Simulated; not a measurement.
# KErLu2, a composed functional: a self-consistent calculation at fixed positions

Program: an electronic-structure code (development build), plane waves with its own PAW datasets. The cell is a known structure type with other elements put in, at an estimated volume. It was generated, and needn't be a real material.

## Input

Lengths are in Å, energies in eV and positions fractional. Keys for the starting density, mixing and convergence are left out.

```yaml
crystal:
  lattice:
    - [2.061571, 3.570742, 0.0]
    - [-2.061571, 3.570742, 0.0]
    - [-2.061571, 1.190244, 7.525282]
  atoms:
    - { symbol: K, position: [0.0, 0.0, 0.0] }
    - { symbol: Er, position: [0.5, 0.0, 0.5] }
    - { symbol: Lu, position: [0.23407, 0.53186, 0.70221] }
    - { symbol: Lu, position: [0.76593, 0.46814, 0.29779] }
kpoints:
  mp_grid: { grid: [3, 3, 1], shift: [0, 0, 0] }
magnetization:
  spin_polarized: false
scf:
  occupations: { method: gaussian, width: 0.0352 }
hamiltonian:
  pseudopotentials: { kind: paw }
  xc:
    exchange: pbe
    correlation: pbe
    exx: { coeff: 0.235, omega: 0.148 }
basis:
  ecutwfc: 420
```

## Result

The hybrid ran on the mesh above. Its free energy and density were then corrected to a 5×5×3 mesh, by adding the change that a PBE run showed between the two meshes.

- Free energy: -43081.6764 eV per cell, -10770.4191 eV per atom (its zero depends on the PAW datasets)
- Valence electrons: 81
- k-points at the start of the run: 4
- Spin: not polarised

Electrons near each atom are the smooth valence density's integral over a sphere (radii in Å: K 1.40, Er 1.40, Lu 1.40). The spheres may overlap, only waves up to 11 Å⁻¹ are summed, and the values aren't ionic charges.

| Atom | Electrons |
|---|---|
| K 1 | 7.99 |
| Er 2 | 20.46 |
| Lu 3 | 22.91 |
| Lu 4 | 22.91 |

Long-wave Fourier components of the smooth valence density, as its integral over the cell times exp(-iG·r), in electrons:

| h k l | d, Å | Re | Im |
|---|---|---|---|
| 0 0 1 | 7.525 | -26.1 | 0.00 |
| 0 0 2 | 3.763 | -9.17 | 0.00 |
| 0 1 1 | 3.527 | -6.61 | 0.00 |
| 1 1 0 | 3.527 | -6.61 | 0.00 |
| 1 0 0 | 3.527 | -6.61 | 0.00 |
| 0 1 0 | 3.405 | -14.6 | 0.00 |
| 1 1 1 | 3.405 | -14.5 | 0.00 |
| 1 0 -1 | 3.405 | -14.5 | 0.00 |
| 0 1 2 | 3.018 | 51.0 | 0.00 |
| 1 1 -1 | 3.018 | 50.9 | 0.00 |
| 1 0 1 | 3.018 | 50.9 | 0.00 |
| 0 1 -1 | 2.801 | 6.76 | 0.00 |
| 1 0 -2 | 2.801 | 6.70 | 0.00 |
| 1 1 2 | 2.801 | 6.70 | 0.00 |

A later search on this cell and these settings reached a lower state, so the state above isn't the ground state.
